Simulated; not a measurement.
# Se6Gd2Ba2Au2, r2SCAN: a self-consistent calculation at fixed positions

Program: an electronic-structure code (development build), plane waves with its own PAW datasets. The cell matches entry 1510592 of the Crystallography Open Database, at 0.980 times its volume per atom.

## Input

Lengths are in Å, energies in eV and positions fractional. Keys for the starting density, mixing and convergence are left out.

```yaml
crystal:
  lattice:
    - [4.183315, 0.0, 0.0]
    - [2.091657, -6.970205, 0.0]
    - [0.0, 0.0, -10.584422]
  atoms:
    - { symbol: Se, position: [0.36044, 0.27912, 0.94863] }
    - { symbol: Se, position: [0.63956, 0.72088, 0.44863] }
    - { symbol: Se, position: [0.63956, 0.72088, 0.05137] }
    - { symbol: Se, position: [0.36044, 0.27912, 0.55137] }
    - { symbol: Gd, position: [0.0, 0.0, 0.0] }
    - { symbol: Gd, position: [0.0, 0.0, 0.5] }
    - { symbol: Ba, position: [0.75136, 0.49728, 0.75] }
    - { symbol: Ba, position: [0.24864, 0.50272, 0.25] }
    - { symbol: Se, position: [0.07916, 0.84168, 0.75] }
    - { symbol: Se, position: [0.92084, 0.15832, 0.25] }
    - { symbol: Au, position: [0.46505, 0.0699, 0.75] }
    - { symbol: Au, position: [0.53495, 0.9301, 0.25] }
kpoints:
  mp_grid: { grid: [5, 3, 2], shift: [0.0, 0.0, 0.0] }
magnetization:
  spin_polarized: false
scf:
  occupations: { method: gaussian, width: 0.0437 }
  lower_state_search: standard
hamiltonian:
  pseudopotentials: { kind: paw }
  xc: r2scan
basis:
  ecutwfc: 500
```

## Result

- Free energy: -89821.0601 eV per cell, -7485.0883 eV per atom (its zero depends on the PAW datasets)
- Energy extrapolated to zero smearing: -89821.0561 eV per cell
- Valence electrons: 190
- k-points at the start of the run: 16
- Spin: not polarised

Electrons near each atom are the smooth valence density's integral over a sphere (radii in Å: Se 1.40, Gd 1.40, Ba 1.40, Au 1.40). The spheres may overlap, only waves up to 11 Å⁻¹ are summed, and the values aren't ionic charges.

| Atom | Electrons |
|---|---|
| Se 1 | 15.17 |
| Se 2 | 15.17 |
| Se 3 | 15.17 |
| Se 4 | 15.17 |
| Gd 5 | 15.78 |
| Gd 6 | 15.78 |
| Ba 7 | 7.37 |
| Ba 8 | 7.37 |
| Se 9 | 15.23 |
| Se 10 | 15.23 |
| Au 11 | 17.97 |
| Au 12 | 17.97 |

Long-wave Fourier components of the smooth valence density, as its integral over the cell times exp(-iG·r), in electrons:

| h k l | d, Å | Re | Im |
|---|---|---|---|
| 0 1 0 | 6.970 | 52.5 | 0.00 |
| 0 1 1 | 5.821 | 8.20 | 0.00 |
| 0 1 -1 | 5.821 | -8.20 | 0.00 |
| 0 0 2 | 5.292 | 0.61 | 0.00 |
| 0 1 2 | 4.215 | -11.0 | 0.00 |
| 0 1 -2 | 4.215 | -11.0 | 0.00 |
| 1 1 0 | 4.007 | -12.5 | 0.00 |
| 1 0 0 | 4.007 | -12.5 | 0.00 |
| 1 1 1 | 3.747 | -20.4 | 0.00 |
| 1 1 -1 | 3.747 | 20.4 | 0.00 |
| 1 0 1 | 3.747 | 20.4 | 0.00 |
| 1 0 -1 | 3.747 | -20.4 | 0.00 |
| 0 2 0 | 3.485 | -5.44 | 0.00 |
| 0 2 1 | 3.310 | -7.30 | 0.00 |

This state isn't known to be the ground state.
